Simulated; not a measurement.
# As4Ca2Zn4, PBE: a self-consistent calculation at fixed positions

Program: an electronic-structure code (development build), plane waves with its own PAW datasets. The cell is strained, with displaced atoms. It was generated, and needn't be a real material.

## Input

Lengths are in Å, energies in eV and positions fractional. Keys for the starting density, mixing and convergence are left out.

```yaml
crystal:
  lattice:
    - [5.965106, 3.616161, 0.429027]
    - [-2.006449, 3.647478, 0.034479]
    - [0.332266, 0.258889, 7.171991]
  atoms:
    - { symbol: As, position: [0.166689, 0.505454, 0.247949] }
    - { symbol: As, position: [0.664469, 0.000172, 0.276053] }
    - { symbol: As, position: [0.33723, 0.002206, 0.740499] }
    - { symbol: As, position: [0.837737, 0.49869, 0.732185] }
    - { symbol: Ca, position: [0.997715, 0.997205, 0.005951] }
    - { symbol: Ca, position: [0.513209, 0.486862, 0.00424] }
    - { symbol: Zn, position: [0.162383, 0.489784, 0.635968] }
    - { symbol: Zn, position: [0.669567, 0.989073, 0.633561] }
    - { symbol: Zn, position: [0.3477, 0.013157, 0.364083] }
    - { symbol: Zn, position: [0.820359, 0.501421, 0.371882] }
kpoints:
  mp_grid: { grid: [3, 4, 3], shift: [0.5, 0.0, 0.5] }
magnetization:
  spin_polarized: false
scf:
  occupations: { method: fermi_dirac }
  lower_state_search: "off"
hamiltonian:
  pseudopotentials: { kind: paw }
  xc: pbe
basis:
  ecutwfc: 420
```

## Result

- Free energy: -36339.9086 eV per cell, -3633.9909 eV per atom (its zero depends on the PAW datasets)
- Energy extrapolated to zero smearing: -36339.9066 eV per cell
- Valence electrons: 128
- k-points at the start of the run: 19
- Spin: not polarised

Electrons near each atom are the smooth valence density's integral over a sphere (radii in Å: As 1.40, Ca 1.40, Zn 1.40). The spheres may overlap, only waves up to 11 Å⁻¹ are summed, and the values aren't ionic charges.

| Atom | Electrons |
|---|---|
| As 1 | 14.22 |
| As 2 | 14.42 |
| As 3 | 14.27 |
| As 4 | 14.34 |
| Ca 5 | 8.47 |
| Ca 6 | 8.47 |
| Zn 7 | 11.36 |
| Zn 8 | 11.41 |
| Zn 9 | 11.42 |
| Zn 10 | 11.36 |

Long-wave Fourier components of the smooth valence density, as its integral over the cell times exp(-iG·r), in electrons:

| h k l | d, Å | Re | Im |
|---|---|---|---|
| 0 0 1 | 7.132 | -16.7 | -0.22 |
| 1 0 0 | 6.933 | -1.29 | 1.87 |
| 1 0 1 | 5.296 | 1.61 | -1.35 |
| 1 0 -1 | 4.700 | 1.33 | -4.50 |
| 0 1 0 | 4.159 | -0.01 | -1.00 |
| 1 1 0 | 3.632 | -30.4 | 0.58 |
| 0 1 1 | 3.613 | -1.06 | -0.26 |
| 0 1 -1 | 3.573 | -1.20 | 0.28 |
| 0 0 2 | 3.566 | -35.1 | -1.30 |
| 1 -1 0 | 3.504 | -27.1 | -0.89 |
| 2 0 0 | 3.466 | -26.2 | -0.67 |
| 1 1 1 | 3.337 | 42.2 | -0.87 |
| 1 0 2 | 3.337 | -2.55 | -2.04 |
| 2 0 1 | 3.274 | 10.0 | -1.00 |

This state isn't known to be the ground state.
